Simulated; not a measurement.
# SnFeF6, BLYP: a self-consistent calculation at fixed positions

Program: an electronic-structure code (development build), plane waves with its own PAW datasets. The cell is a known structure type with other elements put in, at an estimated volume. It was generated, and needn't be a real material.

## Input

Lengths are in Å, energies in eV and positions fractional. Keys for the starting density, mixing and convergence are left out.

```yaml
crystal:
  lattice:
    - [2.67773893, 4.63797182, 0.0]
    - [-2.67773893, 4.63797182, 0.0]
    - [0.0, -3.09198154, 4.66451222]
  atoms:
    - { symbol: Sn, position: [0.0, 0.0, 0.0] }
    - { symbol: Fe, position: [0.5, 0.5, 0.5] }
    - { symbol: F, position: [0.421, 0.809, 0.249] }
    - { symbol: F, position: [0.019, 0.421, 0.249] }
    - { symbol: F, position: [0.809, 0.019, 0.249] }
    - { symbol: F, position: [0.579, 0.191, 0.751] }
    - { symbol: F, position: [0.981, 0.579, 0.751] }
    - { symbol: F, position: [0.191, 0.981, 0.751] }
kpoints:
  mp_grid: { grid: [4, 4, 4], shift: [0.0, 0.0, 0.0] }
magnetization:
  spin_polarized: false
scf:
  occupations: { method: tetrahedron }
  lower_state_search: "off"
hamiltonian:
  pseudopotentials: { kind: paw }
  xc: blyp
basis:
  ecutwfc: 420
```

## Result

- Free energy: -15391.1338 eV per cell, -1923.8917 eV per atom (its zero depends on the PAW datasets)
- Valence electrons: 72
- k-points at the start of the run: 14
- Spin: not polarised

Electrons near each atom are the smooth valence density's integral over a sphere (radii in Å: Sn 1.40, Fe 1.40, F 0.96). The spheres may overlap, only waves up to 11 Å⁻¹ are summed, and the values aren't ionic charges.

| Atom | Electrons |
|---|---|
| Sn 1 | 12.54 |
| Fe 2 | 14.53 |
| F 3 | 6.66 |
| F 4 | 6.66 |
| F 5 | 6.66 |
| F 6 | 6.66 |
| F 7 | 6.66 |
| F 8 | 6.66 |

Long-wave Fourier components of the smooth valence density, as its integral over the cell times exp(-iG·r), in electrons:

| h k l | d, Å | Re | Im |
|---|---|---|---|
| 0 0 1 | 4.665 | -2.67 | 0.00 |
| 1 1 -1 | 4.402 | 3.03 | 0.00 |
| 0 1 0 | 4.402 | 3.03 | 0.00 |
| 1 0 0 | 4.402 | 3.03 | 0.00 |
| 0 1 -1 | 3.866 | 17.9 | 0.00 |
| 1 0 -1 | 3.866 | 17.9 | 0.00 |
| 1 1 0 | 3.866 | 17.9 | 0.00 |
| 1 1 -2 | 2.793 | 21.9 | 0.00 |
| 0 1 1 | 2.793 | 21.9 | 0.00 |
| 1 0 1 | 2.793 | 21.9 | 0.00 |
| 1 2 -1 | 2.678 | 4.31 | 0.00 |
| 1 -1 0 | 2.678 | 4.31 | 0.00 |
| 2 1 -1 | 2.678 | 4.31 | 0.00 |
| 0 1 -2 | 2.396 | -7.84 | 0.00 |

This state isn't known to be the ground state.
